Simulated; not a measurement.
# PdI2Cs2Br4, r2SCAN: a self-consistent calculation at fixed positions

Program: an electronic-structure code (development build), plane waves with its own PAW datasets. The cell matches entry 1535198 of the Crystallography Open Database, at 1.013 times its volume per atom.

## Input

Lengths are in Å, energies in eV and positions fractional. Keys for the starting density, mixing and convergence are left out.

```yaml
crystal:
  lattice:
    - [-4.262931, 4.262931, 4.562053]
    - [4.262931, -4.262931, 4.562053]
    - [4.262931, 4.262931, -4.562053]
  atoms:
    - { symbol: Pd, position: [0.0, 0.0, 0.0] }
    - { symbol: I, position: [0.34815, 0.34815, 0.0] }
    - { symbol: I, position: [0.65185, 0.65185, 0.0] }
    - { symbol: Cs, position: [0.75, 0.25, 0.5] }
    - { symbol: Cs, position: [0.25, 0.75, 0.5] }
    - { symbol: Br, position: [0.20356, 0.20356, 0.40712] }
    - { symbol: Br, position: [0.20356, 0.79644, 0.0] }
    - { symbol: Br, position: [0.79644, 0.79644, 0.59288] }
    - { symbol: Br, position: [0.79644, 0.20356, 0.0] }
kpoints:
  mp_grid: { grid: [3, 3, 3], shift: [0.5, 0.5, 0.5] }
magnetization:
  spin_polarized: false
scf:
  occupations: { method: fermi_dirac }
  lower_state_search: "off"
hamiltonian:
  pseudopotentials: { kind: paw }
  xc: r2scan
basis:
  ecutwfc: 500
```

## Result

- Free energy: -44595.0824 eV per cell, -4955.0092 eV per atom (its zero depends on the PAW datasets)
- Energy extrapolated to zero smearing: -44595.0813 eV per cell
- Valence electrons: 98
- k-points at the start of the run: 6
- Spin: not polarised

Electrons near each atom are the smooth valence density's integral over a sphere (radii in Å: Pd 1.40, I 1.40, Cs 1.40, Br 1.40). The spheres may overlap, only waves up to 11 Å⁻¹ are summed, and the values aren't ionic charges.

| Atom | Electrons |
|---|---|
| Pd 1 | 17.30 |
| I 2 | 15.02 |
| I 3 | 15.02 |
| Cs 4 | 6.67 |
| Cs 5 | 6.67 |
| Br 6 | 6.11 |
| Br 7 | 6.11 |
| Br 8 | 6.11 |
| Br 9 | 6.11 |

Long-wave Fourier components of the smooth valence density, as its integral over the cell times exp(-iG·r), in electrons:

| h k l | d, Å | Re | Im |
|---|---|---|---|
| 0 1 0 | 6.229 | 5.58 | 0.00 |
| 0 1 -1 | 6.229 | 5.58 | 0.00 |
| 1 0 0 | 6.229 | 5.58 | 0.00 |
| 1 0 -1 | 6.229 | 5.58 | 0.00 |
| 0 0 1 | 6.029 | 34.0 | 0.00 |
| 1 -1 0 | 6.029 | 34.0 | 0.00 |
| 1 1 -1 | 4.562 | 14.3 | 0.00 |
| 1 -1 1 | 4.263 | 34.3 | 0.00 |
| 1 -1 -1 | 4.263 | 34.3 | 0.00 |
| 0 2 -1 | 3.638 | 14.8 | 0.00 |
| 1 1 0 | 3.638 | 14.8 | 0.00 |
| 1 1 -2 | 3.638 | 14.8 | 0.00 |
| 2 0 -1 | 3.638 | 14.8 | 0.00 |
| 0 1 1 | 3.518 | -3.87 | 0.00 |

This state isn't known to be the ground state.
